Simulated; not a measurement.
# Ru4Se8, PBE: a self-consistent calculation at fixed positions

Program: an electronic-structure code (development build), plane waves with its own PAW datasets. The cell matches entry 9012406 of the Crystallography Open Database, at 0.999 times its volume per atom.

## Input

Lengths are in Å, energies in eV and positions fractional. Keys for the starting density, mixing and convergence are left out.

```yaml
crystal:
  lattice:
    - [5.93249545, 0.0, 0.0]
    - [0.0, 5.93249545, 0.0]
    - [0.0, 0.0, 5.93249545]
  atoms:
    - { symbol: Ru, position: [0.0, 0.0, 0.0] }
    - { symbol: Ru, position: [0.5, 0.0, 0.5] }
    - { symbol: Ru, position: [0.5, 0.5, 0.0] }
    - { symbol: Ru, position: [0.0, 0.5, 0.5] }
    - { symbol: Se, position: [0.381, 0.381, 0.381] }
    - { symbol: Se, position: [0.119, 0.619, 0.881] }
    - { symbol: Se, position: [0.881, 0.119, 0.619] }
    - { symbol: Se, position: [0.619, 0.881, 0.119] }
    - { symbol: Se, position: [0.619, 0.619, 0.619] }
    - { symbol: Se, position: [0.881, 0.381, 0.119] }
    - { symbol: Se, position: [0.119, 0.881, 0.381] }
    - { symbol: Se, position: [0.381, 0.119, 0.881] }
kpoints:
  mp_grid: { grid: [3, 3, 3], shift: [0.5, 0.5, 0.5] }
magnetization:
  spin_polarized: false
scf:
  occupations: { method: fermi_dirac, width: 0.049 }
hamiltonian:
  pseudopotentials: { kind: paw }
  xc: pbe
basis:
  ecutwfc: 420
```

## Result

- Free energy: -67272.2573 eV per cell, -5606.0214 eV per atom (its zero depends on the PAW datasets)
- Energy extrapolated to zero smearing: -67272.2573 eV per cell
- Valence electrons: 192
- k-points at the start of the run: 4
- Spin: not polarised

Electrons near each atom are the smooth valence density's integral over a sphere (radii in Å: Ru 1.40, Se 1.40). The spheres may overlap, only waves up to 11 Å⁻¹ are summed, and the values aren't ionic charges.

| Atom | Electrons |
|---|---|
| Ru 1 | 15.46 |
| Ru 2 | 15.46 |
| Ru 3 | 15.46 |
| Ru 4 | 15.46 |
| Se 5 | 15.23 |
| Se 6 | 15.23 |
| Se 7 | 15.23 |
| Se 8 | 15.23 |
| Se 9 | 15.23 |
| Se 10 | 15.23 |
| Se 11 | 15.23 |
| Se 12 | 15.23 |

Long-wave Fourier components of the smooth valence density, as its integral over the cell times exp(-iG·r), in electrons:

| h k l | d, Å | Re | Im |
|---|---|---|---|
| 1 1 1 | 3.425 | 6.32 | 0.00 |
| 1 1 -1 | 3.425 | 6.32 | 0.00 |
| 1 -1 1 | 3.425 | 6.32 | 0.00 |
| 1 -1 -1 | 3.425 | 6.32 | 0.00 |
| 0 0 2 | 2.966 | 44.9 | 0.00 |
| 0 2 0 | 2.966 | 44.9 | 0.00 |
| 2 0 0 | 2.966 | 44.9 | 0.00 |
| 0 2 1 | 2.653 | 53.9 | 0.00 |
| 0 2 -1 | 2.653 | -53.9 | 0.00 |
| 1 0 2 | 2.653 | 53.9 | 0.00 |
| 1 0 -2 | 2.653 | -53.9 | 0.00 |
| 2 1 0 | 2.653 | 53.9 | 0.00 |
| 2 -1 0 | 2.653 | -53.9 | 0.00 |
| 1 1 2 | 2.422 | -36.9 | 0.00 |

This state isn't known to be the ground state.
